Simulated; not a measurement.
# HgSnTi2S4, r2SCAN: a self-consistent calculation at fixed positions

Program: an electronic-structure code (development build), plane waves with its own PAW datasets. The cell is a known structure type with other elements put in, at an estimated volume. It was generated, and needn't be a real material.

## Input

Lengths are in Å, energies in eV and positions fractional. Keys for the starting density, mixing and convergence are left out.

```yaml
crystal:
  lattice:
    - [0.0, 5.62172592, 0.0]
    - [5.62172592, 0.0, 0.0]
    - [2.81086296, 2.81086296, -5.47079974]
  atoms:
    - { symbol: Hg, position: [0.0, 0.0, 0.0] }
    - { symbol: Sn, position: [0.5, 0.5, 0.0] }
    - { symbol: Ti, position: [0.25, 0.75, 0.5] }
    - { symbol: Ti, position: [0.75, 0.25, 0.5] }
    - { symbol: S, position: [0.60342, 0.60342, 0.27356] }
    - { symbol: S, position: [0.39658, 0.87698, 0.72644] }
    - { symbol: S, position: [0.12302, 0.12302, 0.27356] }
    - { symbol: S, position: [0.87698, 0.39658, 0.72644] }
kpoints:
  mp_grid: { grid: [4, 4, 4], shift: [0.0, 0.0, 0.5] }
magnetization:
  spin_polarized: false
scf:
  occupations: { method: gaussian, width: 0.0672 }
  lower_state_search: "off"
hamiltonian:
  pseudopotentials: { kind: paw }
  xc: r2scan
basis:
  ecutwfc: 500
```

## Result

- Free energy: -28501.5834 eV per cell, -3562.6979 eV per atom (its zero depends on the PAW datasets)
- Energy extrapolated to zero smearing: -28501.5699 eV per cell
- Valence electrons: 82
- k-points at the start of the run: 11
- Spin: not polarised

Electrons near each atom are the smooth valence density's integral over a sphere (radii in Å: Hg 1.40, Sn 1.40, Ti 1.40, S 1.32). The spheres may overlap, only waves up to 11 Å⁻¹ are summed, and the values aren't ionic charges.

| Atom | Electrons |
|---|---|
| Hg 1 | 18.71 |
| Sn 2 | 12.48 |
| Ti 3 | 11.09 |
| Ti 4 | 11.09 |
| S 5 | 5.59 |
| S 6 | 5.59 |
| S 7 | 5.59 |
| S 8 | 5.59 |

Long-wave Fourier components of the smooth valence density, as its integral over the cell times exp(-iG·r), in electrons:

| h k l | d, Å | Re | Im |
|---|---|---|---|
| 0 0 1 | 5.471 | 5.66 | 0.00 |
| 0 1 0 | 5.000 | 4.82 | 0.00 |
| 0 1 1 | 5.000 | 4.82 | 0.00 |
| 1 0 0 | 5.000 | 4.82 | 0.00 |
| 1 0 1 | 5.000 | 4.82 | 0.00 |
| 1 1 1 | 3.975 | 7.62 | 0.00 |
| 1 -1 0 | 3.975 | 7.62 | 0.00 |
| 1 1 0 | 3.216 | 37.1 | -11.6 |
| 1 1 2 | 3.216 | 37.1 | 11.6 |
| 1 -1 1 | 3.216 | 37.1 | -11.6 |
| 1 -1 -1 | 3.216 | 37.1 | 11.6 |
| 0 1 2 | 3.060 | 5.07 | 0.00 |
| 0 1 -1 | 3.060 | 5.07 | 0.00 |
| 1 0 2 | 3.060 | 5.07 | 0.00 |

This state isn't known to be the ground state.
